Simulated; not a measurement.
# CH2, ωPBEh: a self-consistent calculation at fixed positions

Program: an electronic-structure code (development build), plane waves with its own PAW datasets. The system is an isolated atom, molecule or cluster in a periodic box.

## Input

Lengths are in Å, energies in eV and positions fractional. Keys for the starting density, mixing and convergence are left out.

```yaml
crystal:
  lattice:
    - [9.146042, 0.0, 0.0]
    - [0.0, 9.239625, 0.0]
    - [0.0, 0.0, 8.827162]
  atoms:
    - { symbol: C, position: [0.454215797, 0.490693315, 0.46537457], spin: 2.0 }
    - { symbol: H, position: [0.545784203, 0.434908035, 0.440152145], spin: 0.0 }
    - { symbol: H, position: [0.467051337, 0.565091965, 0.559847855], spin: 0.0 }
kpoints:
  mp_grid: { grid: [1, 1, 1], shift: [0, 0, 0] }
magnetization:
  spin_polarized: true
scf:
  occupations: { method: fermi_dirac }
hamiltonian:
  pseudopotentials: { kind: paw }
  xc: wpbeh
basis:
  ecutwfc: 420
```

## Result

- Free energy: -278.8076 eV per cell, -92.9359 eV per atom (its zero depends on the PAW datasets)
- Valence electrons: 6
- k-points at the start of the run: 1
- Spin: collinear
- Total spin moment of the cell: about 2.0 μB

Electrons near each atom are the smooth valence density's integral over a sphere (radii in Å: C 1.06, H 0.66). The spheres may overlap, only waves up to 11 Å⁻¹ are summed, and the values aren't ionic charges. The spin moments are the program's own, from other spheres that don't overlap.

| Atom | Electrons | Spin moment, μB |
|---|---|---|
| C 1 | 3.86 | 0.30 |
| H 2 | 0.97 | 0.01 |
| H 3 | 0.86 | 0.01 |

Long-wave Fourier components of the smooth valence density, as its integral over the cell times exp(-iG·r), in electrons:

| h k l | d, Å | Re | Im |
|---|---|---|---|
| 0 1 0 | 9.240 | -5.50 | -0.23 |
| 1 0 0 | 9.146 | -5.44 | -1.06 |
| 0 0 1 | 8.827 | -5.41 | -0.84 |
| 1 1 0 | 6.500 | 5.08 | 1.18 |
| 1 -1 0 | 6.500 | 4.90 | 0.78 |
| 0 1 1 | 6.383 | 4.71 | 0.99 |
| 0 1 -1 | 6.383 | 5.22 | -0.58 |
| 1 0 1 | 6.351 | 4.84 | 1.71 |
| 1 0 -1 | 6.351 | 4.98 | 0.20 |
| 1 1 1 | 5.234 | -4.29 | -1.78 |
| 1 1 -1 | 5.234 | -4.90 | -0.37 |
| 1 -1 1 | 5.234 | -4.60 | -1.42 |
| 1 -1 -1 | 5.234 | -4.26 | -0.01 |
| 0 2 0 | 4.620 | 4.25 | 0.37 |

This state isn't known to be the ground state.
